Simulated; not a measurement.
# AgOMn3, r2SCAN: a self-consistent calculation at fixed positions

Program: an electronic-structure code (development build), plane waves with its own PAW datasets. The cell is a known structure type with other elements put in, then strained and with its atoms displaced. It was generated, and needn't be a real material.

## Input

Lengths are in Å, energies in eV and positions fractional. Keys for the starting density, mixing and convergence are left out.

```yaml
crystal:
  lattice:
    - [4.041358, 0.004349, 0.011825]
    - [0.004349, 4.066023, -0.002461]
    - [0.011825, -0.002461, 4.065747]
  atoms:
    - { symbol: Ag, position: [0.025194, 0.994908, 0.995244] }
    - { symbol: O, position: [0.497696, 0.496828, 0.48578] }
    - { symbol: Mn, position: [0.043294, 0.490976, 0.506741] }
    - { symbol: Mn, position: [0.489466, 0.991673, 0.491506] }
    - { symbol: Mn, position: [0.50293, 0.507456, 0.989878] }
kpoints:
  mp_grid: { grid: [5, 5, 5], shift: [0.5, 0.0, 0.0] }
magnetization:
  spin_polarized: false
scf:
  occupations: { method: fermi_dirac, width: 0.0151 }
  lower_state_search: "off"
hamiltonian:
  pseudopotentials: { kind: paw }
  xc: r2scan
basis:
  ecutwfc: 500
```

## Result

- Free energy: -19878.9479 eV per cell, -3975.7896 eV per atom (its zero depends on the PAW datasets)
- Energy extrapolated to zero smearing: -19878.9443 eV per cell
- Valence electrons: 70
- k-points at the start of the run: 63
- Spin: not polarised

Electrons near each atom are the smooth valence density's integral over a sphere (radii in Å: Ag 1.40, O 0.95, Mn 1.40). The spheres may overlap, only waves up to 11 Å⁻¹ are summed, and the values aren't ionic charges.

| Atom | Electrons |
|---|---|
| Ag 1 | 18.17 |
| O 2 | 5.80 |
| Mn 3 | 14.69 |
| Mn 4 | 14.50 |
| Mn 5 | 14.49 |

Long-wave Fourier components of the smooth valence density, as its integral over the cell times exp(-iG·r), in electrons:

| h k l | d, Å | Re | Im |
|---|---|---|---|
| 0 1 0 | 4.066 | -1.92 | 0.91 |
| 0 0 1 | 4.066 | -1.92 | 0.66 |
| 1 0 0 | 4.041 | -2.54 | -6.32 |
| 0 1 -1 | 2.877 | 6.26 | 1.87 |
| 1 0 1 | 2.875 | 6.58 | 2.80 |
| 0 1 1 | 2.873 | 6.26 | 0.12 |
| 1 1 0 | 2.869 | 6.44 | -1.06 |
| 1 -1 0 | 2.863 | 6.57 | 1.13 |
| 1 0 -1 | 2.858 | 6.30 | 0.70 |
| 1 1 1 | 2.348 | 32.1 | -2.19 |
| 1 -1 1 | 2.346 | 31.7 | -3.71 |
| 1 1 -1 | 2.341 | 32.1 | -3.41 |
| 1 -1 -1 | 2.336 | 31.8 | -4.95 |
| 0 2 0 | 2.033 | 34.3 | 1.62 |

This state isn't known to be the ground state.
